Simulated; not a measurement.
# Sr2Br2H2, r2SCAN: a self-consistent calculation at fixed positions

Program: an electronic-structure code (development build), plane waves with its own PAW datasets. The cell is a known structure type with other elements put in, at an estimated volume. It was generated, and needn't be a real material.

## Input

Lengths are in Å, energies in eV and positions fractional. Keys for the starting density, mixing and convergence are left out.

```yaml
crystal:
  lattice:
    - [4.181688, 0.0, 0.0]
    - [0.0, 4.181688, 0.0]
    - [0.0, 0.0, 7.091043]
  atoms:
    - { symbol: Sr, position: [0.25, 0.25, 0.204] }
    - { symbol: Sr, position: [0.75, 0.75, 0.796] }
    - { symbol: Br, position: [0.25, 0.25, 0.6478] }
    - { symbol: Br, position: [0.75, 0.75, 0.3522] }
    - { symbol: H, position: [0.75, 0.25, 0.0] }
    - { symbol: H, position: [0.25, 0.75, 0.0] }
kpoints:
  mp_grid: { grid: [4, 4, 3], shift: [0.0, 0.0, 0.5] }
magnetization:
  spin_polarized: false
scf:
  occupations: { method: fermi_dirac }
  lower_state_search: "off"
hamiltonian:
  pseudopotentials: { kind: paw }
  xc: r2scan
basis:
  ecutwfc: 500
```

## Result

- Free energy: -12737.3810 eV per cell, -2122.8968 eV per atom (its zero depends on the PAW datasets)
- Energy extrapolated to zero smearing: -12737.3810 eV per cell
- Valence electrons: 36
- k-points at the start of the run: 12
- Spin: not polarised

Electrons near each atom are the smooth valence density's integral over a sphere (radii in Å: Sr 1.40, Br 1.40, H 0.66). The spheres may overlap, only waves up to 11 Å⁻¹ are summed, and the values aren't ionic charges.

| Atom | Electrons |
|---|---|
| Sr 1 | 8.01 |
| Sr 2 | 8.01 |
| Br 3 | 6.20 |
| Br 4 | 6.20 |
| H 5 | 0.66 |
| H 6 | 0.66 |

Long-wave Fourier components of the smooth valence density, as its integral over the cell times exp(-iG·r), in electrons:

| h k l | d, Å | Re | Im |
|---|---|---|---|
| 0 0 1 | 7.091 | -0.39 | 0.00 |
| 0 1 1 | 3.602 | -4.53 | 0.00 |
| 0 1 -1 | 3.602 | 4.53 | 0.00 |
| 1 0 1 | 3.602 | -4.53 | 0.00 |
| 1 0 -1 | 3.602 | 4.53 | 0.00 |
| 0 0 2 | 3.546 | -9.47 | 0.00 |
| 1 1 0 | 2.957 | -13.1 | 0.00 |
| 1 -1 0 | 2.957 | 13.1 | 0.00 |
| 1 1 1 | 2.729 | 2.09 | 0.00 |
| 1 1 -1 | 2.729 | 2.09 | 0.00 |
| 1 -1 1 | 2.729 | -2.09 | 0.00 |
| 1 -1 -1 | 2.729 | -2.09 | 0.00 |
| 0 1 2 | 2.704 | -8.90 | 0.00 |
| 0 1 -2 | 2.704 | 8.90 | 0.00 |

This state isn't known to be the ground state.
